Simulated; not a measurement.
# Mn2Lu6N6O, PBE: a self-consistent calculation at fixed positions

Program: an electronic-structure code (development build), plane waves with its own PAW datasets. The cell is a known structure type with other elements put in, then strained and with its atoms displaced. It was generated, and needn't be a real material.

## Input

Lengths are in Å, energies in eV and positions fractional. Keys for the starting density, mixing and convergence are left out.

```yaml
crystal:
  lattice:
    - [4.439358, 2.524624, 3.012354]
    - [-4.426559, 2.452851, 3.053865]
    - [-0.055758, -5.089562, 3.126905]
  atoms:
    - { symbol: Mn, position: [0.38054, 0.37229, 0.380814] }
    - { symbol: Mn, position: [0.621467, 0.622658, 0.618504] }
    - { symbol: Lu, position: [0.205277, 0.349979, 0.896027] }
    - { symbol: Lu, position: [0.894065, 0.201257, 0.351999] }
    - { symbol: Lu, position: [0.352976, 0.890985, 0.203725] }
    - { symbol: Lu, position: [0.797974, 0.649757, 0.111451] }
    - { symbol: Lu, position: [0.10777, 0.799706, 0.642268] }
    - { symbol: Lu, position: [0.651125, 0.102873, 0.794169] }
    - { symbol: "N", position: [0.531512, 0.284851, 0.165121] }
    - { symbol: "N", position: [0.156807, 0.543347, 0.283026] }
    - { symbol: "N", position: [0.276442, 0.153597, 0.53688] }
    - { symbol: "N", position: [0.469331, 0.716788, 0.840542] }
    - { symbol: "N", position: [0.846588, 0.463814, 0.720332] }
    - { symbol: "N", position: [0.715895, 0.846519, 0.458972] }
    - { symbol: O, position: [0.002009, 0.999492, 0.003338] }
kpoints:
  mp_grid: { grid: [3, 3, 3], shift: [0.0, 0.5, 0.5] }
magnetization:
  spin_polarized: false
scf:
  occupations: { method: fermi_dirac }
  lower_state_search: "off"
hamiltonian:
  pseudopotentials: { kind: paw }
  xc: pbe
basis:
  ecutwfc: 420
```

## Result

- Free energy: -99080.8861 eV per cell, -6605.3924 eV per atom (its zero depends on the PAW datasets)
- Energy extrapolated to zero smearing: -99080.7642 eV per cell
- Valence electrons: 216
- k-points at the start of the run: 14
- Spin: not polarised

Electrons near each atom are the smooth valence density's integral over a sphere (radii in Å: Mn 1.40, Lu 1.40, N 1.02, O 0.95). The spheres may overlap, only waves up to 11 Å⁻¹ are summed, and the values aren't ionic charges.

| Atom | Electrons |
|---|---|
| Mn 1 | 16.36 |
| Mn 2 | 16.26 |
| Lu 3 | 22.96 |
| Lu 4 | 23.00 |
| Lu 5 | 23.00 |
| Lu 6 | 22.98 |
| Lu 7 | 22.99 |
| Lu 8 | 22.98 |
| N 9 | 4.95 |
| N 10 | 4.88 |
| N 11 | 4.95 |
| N 12 | 4.90 |
| N 13 | 4.88 |
| N 14 | 4.94 |
| O 15 | 5.61 |

Long-wave Fourier components of the smooth valence density, as its integral over the cell times exp(-iG·r), in electrons:

| h k l | d, Å | Re | Im |
|---|---|---|---|
| 0 0 1 | 5.917 | -0.21 | -1.57 |
| 1 0 0 | 5.847 | 1.64 | -0.01 |
| 0 1 0 | 5.843 | 3.26 | 0.54 |
| 1 -1 0 | 4.432 | 0.63 | 0.48 |
| 1 0 -1 | 4.419 | -0.51 | 0.00 |
| 0 1 -1 | 4.358 | -2.19 | -1.00 |
| 0 1 1 | 3.983 | -4.19 | 0.19 |
| 1 0 1 | 3.940 | -4.35 | -0.71 |
| 1 1 0 | 3.887 | -4.40 | -0.08 |
| 1 -1 -1 | 3.579 | 0.99 | 1.28 |
| 1 -1 1 | 3.517 | -1.53 | 1.22 |
| 1 1 -1 | 3.472 | -2.19 | -0.12 |
| 1 1 1 | 3.064 | -60.1 | 0.14 |
| 0 0 2 | 2.959 | -27.2 | -0.81 |

This state isn't known to be the ground state.
